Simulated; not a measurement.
# NiB15N16, r2SCAN: a self-consistent calculation at fixed positions

Program: an electronic-structure code (development build), plane waves with its own PAW datasets. The cell is a crystal's, with a point defect. It was generated, and needn't be a real material.

## Input

Lengths are in Å, energies in eV and positions fractional. Keys for the starting density, mixing and convergence are left out.

```yaml
crystal:
  lattice:
    - [-3.64111941, 3.64111941, 3.64111941]
    - [3.64111941, -3.64111941, 3.64111941]
    - [3.64111941, 3.64111941, -3.64111941]
  atoms:
    - { symbol: Ni, position: [0.0, 0.0, 0.0], spin: 2.0 }
    - { symbol: B, position: [0.0, 0.25, 0.75] }
    - { symbol: B, position: [0.0, 0.5, 0.5] }
    - { symbol: B, position: [0.0, 0.75, 0.25] }
    - { symbol: B, position: [0.25, 0.0, 0.75] }
    - { symbol: B, position: [0.25, 0.25, 0.5] }
    - { symbol: B, position: [0.25, 0.5, 0.25] }
    - { symbol: B, position: [0.25, 0.75, 0.0] }
    - { symbol: B, position: [0.5, 0.0, 0.5] }
    - { symbol: B, position: [0.5, 0.25, 0.25] }
    - { symbol: B, position: [0.5, 0.5, 0.0] }
    - { symbol: B, position: [0.5, 0.75, 0.75] }
    - { symbol: B, position: [0.75, 0.0, 0.25] }
    - { symbol: B, position: [0.75, 0.25, 0.0] }
    - { symbol: B, position: [0.75, 0.5, 0.75] }
    - { symbol: B, position: [0.75, 0.75, 0.5] }
    - { symbol: "N", position: [0.265711293, 0.265711293, 0.265711293] }
    - { symbol: "N", position: [0.25, 0.5, 0.0] }
    - { symbol: "N", position: [0.25, 0.75, 0.75] }
    - { symbol: "N", position: [0.25, 0.0, 0.5] }
    - { symbol: "N", position: [0.5, 0.25, 0.0] }
    - { symbol: "N", position: [0.5, 0.5, 0.75] }
    - { symbol: "N", position: [0.5, 0.75, 0.5] }
    - { symbol: "N", position: [0.5, 0.0, 0.25] }
    - { symbol: "N", position: [0.75, 0.25, 0.75] }
    - { symbol: "N", position: [0.75, 0.5, 0.5] }
    - { symbol: "N", position: [0.75, 0.75, 0.25] }
    - { symbol: "N", position: [0.734288707, 0.0, 0.0] }
    - { symbol: "N", position: [0.0, 0.25, 0.5] }
    - { symbol: "N", position: [0.0, 0.5, 0.25] }
    - { symbol: "N", position: [0.0, 0.734288707, 0.0] }
    - { symbol: "N", position: [0.0, 0.0, 0.734288707] }
kpoints:
  mp_grid: { grid: [4, 4, 4], shift: [0.0, 0.0, 0.0] }
magnetization:
  spin_polarized: true
scf:
  occupations: { method: fermi_dirac, width: 0.0575 }
hamiltonian:
  pseudopotentials: { kind: paw }
  xc: r2scan
basis:
  ecutwfc: 500
total_charge: -1
```

## Result

- Free energy: -14370.7191 eV per cell, -449.0850 eV per atom (its zero depends on the PAW datasets)
- Energy extrapolated to zero smearing: -14370.7178 eV per cell
- Valence electrons: 144
- k-points at the start of the run: 36 (the crystal's symmetry wasn't imposed)
- Spin: collinear
- Total spin moment of the cell: about 2.0 μB

Electrons near each atom are the smooth valence density's integral over a sphere (radii in Å: Ni 1.38, B 1.15, N 1.02). The spheres may overlap, only waves up to 11 Å⁻¹ are summed, and the values aren't ionic charges. The spin moments are the program's own, from other spheres that don't overlap.

| Atom | Electrons | Spin moment, μB |
|---|---|---|
| Ni 1 | 20.83 | 1.12 |
| B 2 | 4.27 | 0.00 |
| B 3 | 4.23 | 0.00 |
| B 4 | 4.27 | 0.00 |
| B 5 | 4.27 | 0.00 |
| B 6 | 4.27 | 0.00 |
| B 7 | 4.27 | 0.00 |
| B 8 | 4.27 | 0.00 |
| B 9 | 4.23 | 0.00 |
| B 10 | 4.27 | 0.00 |
| B 11 | 4.23 | 0.00 |
| B 12 | 4.27 | 0.00 |
| B 13 | 4.27 | 0.00 |
| B 14 | 4.27 | 0.00 |
| B 15 | 4.27 | 0.00 |
| B 16 | 4.27 | 0.00 |
| N 17 | 5.69 | 0.09 |
| N 18 | 5.51 | 0.01 |
| N 19 | 5.51 | 0.01 |
| N 20 | 5.52 | 0.00 |
| N 21 | 5.51 | 0.01 |
| N 22 | 5.52 | 0.01 |
| N 23 | 5.51 | 0.01 |
| N 24 | 5.52 | 0.01 |
| N 25 | 5.51 | 0.01 |
| N 26 | 5.51 | 0.01 |
| N 27 | 5.52 | 0.00 |
| N 28 | 5.69 | 0.09 |
| N 29 | 5.52 | 0.00 |
| N 30 | 5.52 | 0.01 |
| N 31 | 5.69 | 0.09 |
| N 32 | 5.72 | 0.02 |

Long-wave Fourier components of the smooth valence density, as its integral over the cell times exp(-iG·r), in electrons:

| h k l | d, Å | Re | Im |
|---|---|---|---|
| 0 0 1 | 5.149 | 13.1 | -0.02 |
| 0 1 0 | 5.149 | 13.2 | 0.00 |
| 0 1 -1 | 5.149 | 13.1 | 0.02 |
| 1 0 0 | 5.149 | 13.2 | 0.00 |
| 1 0 -1 | 5.149 | 13.1 | 0.02 |
| 1 -1 0 | 5.149 | 13.2 | 0.00 |
| 1 1 -1 | 3.641 | 11.5 | 0.01 |
| 1 -1 1 | 3.641 | 11.5 | -0.01 |
| 1 -1 -1 | 3.641 | 11.5 | 0.01 |
| 0 1 1 | 2.973 | 11.7 | 0.74 |
| 0 1 -2 | 2.973 | 11.6 | 0.79 |
| 0 2 -1 | 2.973 | 11.7 | -0.74 |
| 1 0 1 | 2.973 | 11.7 | 0.74 |
| 1 0 -2 | 2.973 | 11.6 | 0.79 |

This state isn't known to be the ground state.
